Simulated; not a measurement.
# P8Sr6, BLYP: a self-consistent calculation at fixed positions

Program: an electronic-structure code (development build), plane waves with its own PAW datasets. The cell is a slab in vacuum. It was generated, and needn't be a real material.

## Input

Lengths are in Å, energies in eV and positions fractional. Keys for the starting density, mixing and convergence are left out.

```yaml
crystal:
  lattice:
    - [5.431612, 0.0, 0.0]
    - [2.635842, 9.180566, 0.0]
    - [0.0, 0.0, 19.947543]
  atoms:
    - { symbol: P, position: [0.929922, 0.992178, 0.077153] }
    - { symbol: P, position: [0.95673, 0.023789, 0.197772] }
    - { symbol: P, position: [0.944649, 0.48377, 0.037877] }
    - { symbol: P, position: [0.466282, 0.49465, 0.253944] }
    - { symbol: P, position: [0.687707, 0.886231, 0.257044] }
    - { symbol: P, position: [0.594733, 0.178575, 0.026962] }
    - { symbol: P, position: [0.277896, 0.343671, 0.209163] }
    - { symbol: P, position: [0.57491, 0.678128, 0.083281] }
    - { symbol: Sr, position: [0.470726, 0.001501, 0.140888] }
    - { symbol: Sr, position: [0.886547, 0.493987, 0.320477] }
    - { symbol: Sr, position: [0.617797, 0.152671, 0.324226] }
    - { symbol: Sr, position: [0.236201, 0.856368, 0.344742] }
    - { symbol: Sr, position: [0.08819, 0.662721, 0.146783] }
    - { symbol: Sr, position: [0.750779, 0.349837, 0.163566] }
kpoints:
  mp_grid: { grid: [4, 2, 1], shift: [0.5, 0.0, 0.0] }
magnetization:
  spin_polarized: false
scf:
  occupations: { method: fermi_dirac }
  lower_state_search: "off"
hamiltonian:
  pseudopotentials: { kind: paw }
  xc: blyp
basis:
  ecutwfc: 420
```

## Result

- Free energy: -27421.3157 eV per cell, -1958.6654 eV per atom (its zero depends on the PAW datasets)
- Energy extrapolated to zero smearing: -27421.1452 eV per cell
- Valence electrons: 100
- k-points at the start of the run: 4
- Spin: not polarised

Electrons near each atom are the smooth valence density's integral over a sphere (radii in Å: P 1.39, Sr 1.40). The spheres may overlap, only waves up to 11 Å⁻¹ are summed, and the values aren't ionic charges.

| Atom | Electrons |
|---|---|
| P 1 | 4.35 |
| P 2 | 4.48 |
| P 3 | 4.02 |
| P 4 | 4.78 |
| P 5 | 4.47 |
| P 6 | 4.08 |
| P 7 | 4.67 |
| P 8 | 4.22 |
| Sr 9 | 8.20 |
| Sr 10 | 8.08 |
| Sr 11 | 8.06 |
| Sr 12 | 7.96 |
| Sr 13 | 8.07 |
| Sr 14 | 8.24 |

Long-wave Fourier components of the smooth valence density, as its integral over the cell times exp(-iG·r), in electrons:

| h k l | d, Å | Re | Im |
|---|---|---|---|
| 0 0 1 | 19.948 | 24.0 | -75.0 |
| 0 0 2 | 9.974 | -26.7 | -18.8 |
| 0 1 0 | 9.181 | 1.65 | -2.31 |
| 0 1 1 | 8.340 | -2.23 | -2.48 |
| 0 1 -1 | 8.340 | 0.49 | -0.75 |
| 0 1 2 | 6.755 | 1.68 | 2.75 |
| 0 1 -2 | 6.755 | 1.41 | 1.32 |
| 0 0 3 | 6.649 | 2.56 | -4.45 |
| 0 1 3 | 5.385 | 6.57 | -5.13 |
| 0 1 -3 | 5.385 | -5.70 | 4.11 |
| 1 0 0 | 5.221 | -2.08 | 11.2 |
| 1 1 0 | 5.196 | 2.05 | 5.50 |
| 1 0 1 | 5.051 | 7.41 | 7.73 |
| 1 0 -1 | 5.051 | -6.68 | 3.49 |

This state isn't known to be the ground state.
